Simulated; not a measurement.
# O6Cr2, a composed functional: a self-consistent calculation at fixed positions

Program: an electronic-structure code (development build), plane waves with its own PAW datasets. The cell is strained, with displaced atoms. It was generated, and needn't be a real material.

## Input

Lengths are in Å, energies in eV and positions fractional. Keys for the starting density, mixing and convergence are left out.

```yaml
crystal:
  lattice:
    - [2.38987054, 4.26224461, -0.02469311]
    - [2.39881433, -4.26725008, 0.02346418]
    - [0.00147374, 0.03232059, -5.76290815]
  atoms:
    - { symbol: O, position: [0.15213057, 0.47261763, 0.75540679] }
    - { symbol: O, position: [0.45927782, 0.13529008, 0.25031911] }
    - { symbol: Cr, position: [0.91050215, 0.1041858, 0.75057697] }
    - { symbol: Cr, position: [0.1054164, 0.9013777, 0.25734958] }
    - { symbol: O, position: [0.87780314, 0.88081954, 0.0024719] }
    - { symbol: O, position: [0.87983686, 0.87736293, 0.50440989] }
    - { symbol: O, position: [0.67042385, 0.22142681, 0.75471661] }
    - { symbol: O, position: [0.20510268, 0.65174141, 0.25491679] }
kpoints:
  mp_grid: { grid: [3, 3, 2], shift: [0, 0, 0] }
magnetization:
  spin_polarized: false
scf:
  occupations: { method: fermi_dirac }
hamiltonian:
  pseudopotentials: { kind: paw }
  xc:
    exchange: hjs_pbesol
    correlation: pbesol
    exx: { coeff: 0.207, omega: 0.24 }
basis:
  ecutwfc: 420
```

## Result

The hybrid ran on the mesh above. Its free energy and density were then corrected to a 4×4×3 mesh, by adding the change that a PBEsol run showed between the two meshes.

- Free energy: -10076.1555 eV per cell, -1259.5194 eV per atom (its zero depends on the PAW datasets)
- Valence electrons: 64
- k-points at the start of the run: 10
- Spin: not polarised

Electrons near each atom are the smooth valence density's integral over a sphere (radii in Å: O 0.95, Cr 1.40). The spheres may overlap, only waves up to 11 Å⁻¹ are summed, and the values aren't ionic charges.

| Atom | Electrons |
|---|---|
| O 1 | 5.70 |
| O 2 | 5.81 |
| Cr 3 | 16.71 |
| Cr 4 | 17.01 |
| O 5 | 5.70 |
| O 6 | 5.76 |
| O 7 | 5.71 |
| O 8 | 5.75 |

Long-wave Fourier components of the smooth valence density, as its integral over the cell times exp(-iG·r), in electrons:

| h k l | d, Å | Re | Im |
|---|---|---|---|
| 0 0 1 | 5.763 | -0.32 | 0.11 |
| 1 -1 0 | 4.264 | 2.94 | -0.06 |
| 0 1 0 | 4.179 | 21.1 | 1.26 |
| 1 0 0 | 4.172 | 22.0 | 0.36 |
| 1 -1 1 | 3.447 | -24.3 | 1.45 |
| 1 -1 -1 | 3.410 | 23.9 | -0.04 |
| 0 1 -1 | 3.391 | -17.7 | 3.74 |
| 1 0 1 | 3.389 | -17.7 | 4.81 |
| 0 1 1 | 3.375 | 17.0 | -5.01 |
| 1 0 -1 | 3.370 | 16.9 | -3.85 |
| 0 0 2 | 2.881 | -26.1 | 1.34 |
| 1 -2 0 | 2.447 | 6.35 | -13.7 |
| 2 -1 0 | 2.442 | 6.27 | 13.6 |
| 1 -1 2 | 2.400 | 13.3 | -0.56 |

This state isn't known to be the ground state.
